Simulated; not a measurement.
# I8PtCl, a composed functional: a self-consistent calculation at fixed positions

Program: an electronic-structure code (development build), plane waves with its own PAW datasets. The cell is a crystal's, with a point defect. It was generated, and needn't be a real material.

## Input

Lengths are in Å, energies in eV and positions fractional. Keys for the starting density, mixing and convergence are left out.

```yaml
crystal:
  lattice:
    - [0.047161, 5.641706, 5.695873]
    - [5.989004, -0.194001, 5.937035]
    - [5.800241, 5.694106, -0.005238]
  atoms:
    - { symbol: I, position: [0.225909, 0.246232, 0.759156] }
    - { symbol: I, position: [0.760703, 0.762658, 0.230022] }
    - { symbol: I, position: [0.769201, 0.244178, 0.240176] }
    - { symbol: I, position: [0.228611, 0.773133, 0.756533] }
    - { symbol: I, position: [0.246162, 0.772741, 0.233881] }
    - { symbol: I, position: [0.760525, 0.236214, 0.763695] }
    - { symbol: I, position: [0.25223, 0.264649, 0.234947] }
    - { symbol: I, position: [0.748761, 0.749543, 0.745575] }
    - { symbol: Pt, position: [0.992943, 0.0097, 0.003207] }
    - { symbol: Cl, position: [0.501465, 0.414837, 0.531875] }
kpoints:
  mp_grid: { grid: [3, 3, 3], shift: [0.0, 0.0, 0.5] }
magnetization:
  spin_polarized: false
scf:
  occupations: { method: gaussian, width: 0.2395 }
  lower_state_search: "off"
hamiltonian:
  pseudopotentials: { kind: paw }
  xc: { exchange: { pbe: 0.6, rpw86: 0.4 }, correlation: lda }
total_charge: 1
basis:
  ecutwfc: 420
```

## Result

- Free energy: -74511.3262 eV per cell, -7451.1326 eV per atom (its zero depends on the PAW datasets)
- Energy extrapolated to zero smearing: -74511.0651 eV per cell
- Valence electrons: 160
- k-points at the start of the run: 14
- Spin: not polarised

Electrons near each atom are the smooth valence density's integral over a sphere (radii in Å: I 1.40, Pt 1.40, Cl 1.28). The spheres may overlap, only waves up to 11 Å⁻¹ are summed, and the values aren't ionic charges.

| Atom | Electrons |
|---|---|
| I 1 | 14.94 |
| I 2 | 14.92 |
| I 3 | 14.92 |
| I 4 | 14.91 |
| I 5 | 14.92 |
| I 6 | 14.93 |
| I 7 | 14.83 |
| I 8 | 14.83 |
| Pt 9 | 16.82 |
| Cl 10 | 6.16 |

Long-wave Fourier components of the smooth valence density, as its integral over the cell times exp(-iG·r), in electrons:

| h k l | d, Å | Re | Im |
|---|---|---|---|
| 0 1 0 | 6.958 | 17.2 | -4.26 |
| 0 0 1 | 6.667 | 18.2 | 1.04 |
| 1 1 1 | 6.654 | 14.3 | -2.42 |
| 1 0 0 | 6.584 | 18.0 | 0.89 |
| 0 1 1 | 5.866 | 21.0 | 1.00 |
| 1 1 0 | 5.812 | 20.6 | 0.83 |
| 1 0 1 | 5.760 | 21.0 | 0.57 |
| 1 2 1 | 4.213 | 16.9 | 1.60 |
| 0 1 -1 | 4.179 | 17.6 | 0.84 |
| 1 -1 0 | 4.158 | 18.3 | 0.06 |
| 1 1 2 | 4.063 | 18.1 | 5.21 |
| 1 0 -1 | 4.049 | 18.7 | -0.65 |
| 2 1 1 | 4.008 | 18.1 | 0.44 |
| 0 2 1 | 3.605 | 9.05 | -4.70 |

This state isn't known to be the ground state.
